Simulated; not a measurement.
# ErAs, PBE: a self-consistent calculation at fixed positions

Program: an electronic-structure code (development build), plane waves with its own PAW datasets. The cell is a known structure type with other elements put in, then strained and with its atoms displaced. It was generated, and needn't be a real material.

## Input

Lengths are in Å, energies in eV and positions fractional. Keys for the starting density, mixing and convergence are left out.

```yaml
crystal:
  lattice:
    - [-0.010615, 2.911895, 2.917138]
    - [2.864898, 0.00507, 2.901453]
    - [2.867961, 2.899273, 0.002008]
  atoms:
    - { symbol: Er, position: [0.052049, 0.986009, 0.993508] }
    - { symbol: As, position: [0.499657, 0.488209, 0.50732] }
kpoints:
  mp_grid: { grid: [5, 5, 5], shift: [0.5, 0.0, 0.0] }
magnetization:
  spin_polarized: false
scf:
  occupations: { method: fermi_dirac }
  lower_state_search: "off"
hamiltonian:
  pseudopotentials: { kind: paw }
  xc: pbe
basis:
  ecutwfc: 420
```

## Result

- Free energy: -16944.6556 eV per cell, -8472.3278 eV per atom (its zero depends on the PAW datasets)
- Energy extrapolated to zero smearing: -16944.3857 eV per cell
- Valence electrons: 37
- k-points at the start of the run: 63
- Spin: not polarised

Electrons near each atom are the smooth valence density's integral over a sphere (radii in Å: Er 1.40, As 1.40). The spheres may overlap, only waves up to 11 Å⁻¹ are summed, and the values aren't ionic charges.

| Atom | Electrons |
|---|---|
| Er 1 | 19.99 |
| As 2 | 14.19 |

Long-wave Fourier components of the smooth valence density, as its integral over the cell times exp(-iG·r), in electrons:

| h k l | d, Å | Re | Im |
|---|---|---|---|
| 1 0 0 | 3.357 | 3.85 | -5.03 |
| 1 1 1 | 3.340 | 4.36 | -3.39 |
| 0 0 1 | 3.338 | 4.66 | 1.13 |
| 0 1 0 | 3.333 | 4.63 | 0.56 |
| 1 1 0 | 2.908 | 23.7 | -2.60 |
| 1 0 1 | 2.903 | 23.5 | -4.43 |
| 0 1 1 | 2.872 | 23.8 | 2.08 |
| 2 1 1 | 2.061 | 16.5 | -5.07 |
| 0 1 -1 | 2.048 | 17.7 | 1.37 |
| 1 0 -1 | 2.048 | 17.1 | -3.43 |
| 1 -1 0 | 2.044 | 16.9 | -4.75 |
| 1 1 2 | 2.039 | 17.6 | -1.76 |
| 1 2 1 | 2.039 | 17.6 | -0.40 |
| 2 1 0 | 1.757 | 1.20 | -5.16 |

This state isn't known to be the ground state.
